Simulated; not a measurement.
# Li2Be2B2O6, PBE: a self-consistent calculation at fixed positions

Program: an electronic-structure code (development build), plane waves with its own PAW datasets. The cell is strained, with displaced atoms. It was generated, and needn't be a real material.

## Input

Lengths are in Å, energies in eV and positions fractional. Keys for the starting density, mixing and convergence are left out.

```yaml
crystal:
  lattice:
    - [4.643226, -0.000632, 0.017236]
    - [2.278285, 4.110628, 0.032165]
    - [1.847078, 1.52699, 5.439714]
  atoms:
    - { symbol: Li, position: [0.740392, 0.134549, 0.163331] }
    - { symbol: Li, position: [0.248963, 0.867311, 0.845051] }
    - { symbol: Be, position: [0.350142, 0.714392, 0.349979] }
    - { symbol: Be, position: [0.637303, 0.268896, 0.652004] }
    - { symbol: B, position: [0.074663, 0.399453, 0.279069] }
    - { symbol: B, position: [0.941991, 0.612814, 0.72127] }
    - { symbol: O, position: [0.120921, 0.692808, 0.20561] }
    - { symbol: O, position: [0.879804, 0.309142, 0.78263] }
    - { symbol: O, position: [0.340788, 0.106289, 0.246563] }
    - { symbol: O, position: [0.654526, 0.91964, 0.746829] }
    - { symbol: O, position: [0.260286, 0.573722, 0.662284] }
    - { symbol: O, position: [0.726955, 0.398556, 0.334428] }
kpoints:
  mp_grid: { grid: [5, 5, 4], shift: [0.0, 0.5, 0.0] }
magnetization:
  spin_polarized: false
scf:
  occupations: { method: fermi_dirac }
  lower_state_search: "off"
hamiltonian:
  pseudopotentials: { kind: paw }
  xc: pbe
basis:
  ecutwfc: 420
```

## Result

- Free energy: -4325.6999 eV per cell, -360.4750 eV per atom (its zero depends on the PAW datasets)
- Energy extrapolated to zero smearing: -4325.6999 eV per cell
- Valence electrons: 52
- k-points at the start of the run: 51
- Spin: not polarised

Electrons near each atom are the smooth valence density's integral over a sphere (radii in Å: Li 1.40, Be 1.31, B 1.15, O 0.95). The spheres may overlap, only waves up to 11 Å⁻¹ are summed, and the values aren't ionic charges.

| Atom | Electrons |
|---|---|
| Li 1 | 4.01 |
| Li 2 | 3.67 |
| Be 3 | 4.10 |
| Be 4 | 4.74 |
| B 5 | 4.79 |
| B 6 | 4.87 |
| O 7 | 5.95 |
| O 8 | 5.85 |
| O 9 | 5.92 |
| O 10 | 5.93 |
| O 11 | 6.02 |
| O 12 | 5.88 |

Long-wave Fourier components of the smooth valence density, as its integral over the cell times exp(-iG·r), in electrons:

| h k l | d, Å | Re | Im |
|---|---|---|---|
| 0 0 1 | 5.424 | -2.64 | -0.02 |
| 1 0 0 | 4.009 | 2.47 | -0.28 |
| 0 1 0 | 3.951 | -3.72 | -1.45 |
| 1 1 1 | 3.854 | -1.45 | -1.04 |
| 0 1 1 | 3.720 | 1.47 | 0.77 |
| 1 1 0 | 3.682 | 2.12 | 1.82 |
| 1 0 1 | 3.503 | -2.84 | 0.09 |
| 1 0 -1 | 3.003 | 6.30 | -0.74 |
| 0 1 -1 | 2.842 | 8.48 | 0.43 |
| 1 1 2 | 2.786 | 15.7 | 0.15 |
| 0 0 2 | 2.712 | -23.6 | -0.96 |
| 1 1 -1 | 2.597 | -0.49 | 0.25 |
| 0 1 2 | 2.595 | 4.10 | 1.57 |
| 1 0 2 | 2.434 | -7.14 | -0.67 |

This state isn't known to be the ground state.
